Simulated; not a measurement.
# La2F6, LDA with spin-orbit coupling: a self-consistent calculation at fixed positions

Program: an electronic-structure code (development build), plane waves with its own PAW datasets. The cell is strained, with displaced atoms. It was generated, and needn't be a real material.

## Input

Lengths are in Å, energies in eV and positions fractional. Keys for the starting density, mixing and convergence are left out.

```yaml
crystal:
  lattice:
    - [2.059693, 3.55273, -0.011891]
    - [-2.100008, 3.576006, -0.00427]
    - [-0.013512, -0.016543, 7.424972]
  atoms:
    - { symbol: La, position: [0.350212, 0.288853, 0.247115] }
    - { symbol: La, position: [0.643134, 0.674966, 0.764484] }
    - { symbol: F, position: [0.98047, 0.010574, 0.258404] }
    - { symbol: F, position: [0.992421, 0.997889, 0.750634] }
    - { symbol: F, position: [0.311358, 0.365832, 0.575822] }
    - { symbol: F, position: [0.662888, 0.654463, 0.068991] }
    - { symbol: F, position: [0.345901, 0.330109, 0.912605] }
    - { symbol: F, position: [0.674112, 0.688342, 0.425156] }
kpoints:
  mp_grid: { grid: [5, 5, 3], shift: [0.5, 0.5, 0.0] }
magnetization:
  noncollinear: true
  spin_orbit: true
scf:
  occupations: { method: fermi_dirac, width: 0.0993 }
hamiltonian:
  pseudopotentials: { kind: paw_fr }
  xc: lda
basis:
  ecutwfc: 420
```

## Result

- Free energy: -16941.5562 eV per cell, -2117.6945 eV per atom (its zero depends on the PAW datasets)
- Energy extrapolated to zero smearing: -16941.5562 eV per cell
- Valence electrons: 64
- k-points at the start of the run: 38
- Spin: spinor wavefunctions, with every site's spin moment under 0.01 μB

Electrons near each atom are the smooth valence density's integral over a sphere (radii in Å: La 1.40, F 0.96). The spheres may overlap, only waves up to 11 Å⁻¹ are summed, and the values aren't ionic charges.

| Atom | Electrons |
|---|---|
| La 1 | 8.11 |
| La 2 | 8.14 |
| F 3 | 6.73 |
| F 4 | 6.73 |
| F 5 | 6.68 |
| F 6 | 6.71 |
| F 7 | 6.70 |
| F 8 | 6.68 |

Long-wave Fourier components of the smooth valence density, as its integral over the cell times exp(-iG·r), in electrons:

| h k l | d, Å | Re | Im |
|---|---|---|---|
| 0 0 1 | 7.425 | 0.43 | 0.75 |
| 0 0 2 | 3.712 | -8.97 | 2.21 |
| 0 1 0 | 3.610 | -4.24 | 0.04 |
| 1 0 0 | 3.575 | -5.90 | 0.84 |
| 1 1 0 | 3.564 | -5.21 | 0.68 |
| 0 1 1 | 3.248 | -0.40 | -2.41 |
| 0 1 -1 | 3.246 | -0.53 | 1.16 |
| 1 0 -1 | 3.228 | -4.30 | 1.14 |
| 1 1 -1 | 3.219 | 2.42 | -2.59 |
| 1 0 1 | 3.214 | 0.74 | 0.48 |
| 1 1 1 | 3.208 | -0.97 | -0.16 |
| 0 1 2 | 2.589 | -14.2 | 3.34 |
| 0 1 -2 | 2.587 | -13.5 | 0.26 |
| 1 0 -2 | 2.582 | -10.7 | 0.66 |

This state isn't known to be the ground state.
